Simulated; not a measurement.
# Mn4Si4, a composed functional: a self-consistent calculation at fixed positions

Program: an electronic-structure code (development build), plane waves with its own PAW datasets. The cell is a known structure type with other elements put in, at an estimated volume. It was generated, and needn't be a real material.

## Input

Lengths are in Å, energies in eV and positions fractional. Keys for the starting density, mixing and convergence are left out.

```yaml
crystal:
  lattice:
    - [4.70152798, 0.0, 0.0]
    - [0.0, 4.70152798, 0.0]
    - [0.0, 0.0, 4.70152798]
  atoms:
    - { symbol: Mn, position: [0.136, 0.136, 0.136] }
    - { symbol: Mn, position: [0.364, 0.864, 0.636] }
    - { symbol: Mn, position: [0.636, 0.364, 0.864] }
    - { symbol: Mn, position: [0.864, 0.636, 0.364] }
    - { symbol: Si, position: [0.846, 0.846, 0.846] }
    - { symbol: Si, position: [0.654, 0.154, 0.346] }
    - { symbol: Si, position: [0.346, 0.654, 0.154] }
    - { symbol: Si, position: [0.154, 0.346, 0.654] }
kpoints:
  mp_grid: { grid: [4, 4, 4], shift: [0.5, 0.5, 0.5] }
magnetization:
  spin_polarized: false
scf:
  occupations: { method: methfessel_paxton, width: 0.0133 }
  lower_state_search: "off"
hamiltonian:
  pseudopotentials: { kind: paw }
  xc: { exchange: r2scan, correlation: pbesol }
basis:
  ecutwfc: 500
```

## Result

- Free energy: -18195.8291 eV per cell, -2274.4786 eV per atom (its zero depends on the PAW datasets)
- Energy extrapolated to zero smearing: -18195.8288 eV per cell
- Valence electrons: 76
- k-points at the start of the run: 4
- Spin: not polarised

Electrons near each atom are the smooth valence density's integral over a sphere (radii in Å: Mn 1.40, Si 1.40). The spheres may overlap, only waves up to 11 Å⁻¹ are summed, and the values aren't ionic charges.

| Atom | Electrons |
|---|---|
| Mn 1 | 14.84 |
| Mn 2 | 14.84 |
| Mn 3 | 14.84 |
| Mn 4 | 14.84 |
| Si 5 | 3.62 |
| Si 6 | 3.62 |
| Si 7 | 3.62 |
| Si 8 | 3.62 |

Long-wave Fourier components of the smooth valence density, as its integral over the cell times exp(-iG·r), in electrons:

| h k l | d, Å | Re | Im |
|---|---|---|---|
| 0 1 1 | 3.325 | 0.00 | -19.4 |
| 0 1 -1 | 3.325 | 0.00 | -19.4 |
| 1 0 1 | 3.325 | 0.00 | -19.4 |
| 1 0 -1 | 3.325 | 0.00 | 19.4 |
| 1 1 0 | 3.325 | 0.00 | -19.4 |
| 1 -1 0 | 3.325 | 0.00 | -19.4 |
| 1 1 1 | 2.714 | 11.7 | 15.0 |
| 1 1 -1 | 2.714 | 11.7 | -15.0 |
| 1 -1 1 | 2.714 | 11.7 | -15.0 |
| 1 -1 -1 | 2.714 | 11.7 | 15.0 |
| 0 0 2 | 2.351 | -5.22 | 0.00 |
| 0 2 0 | 2.351 | -5.22 | 0.00 |
| 2 0 0 | 2.351 | -5.22 | 0.00 |
| 0 1 2 | 2.103 | 0.00 | -20.1 |

This state isn't known to be the ground state.
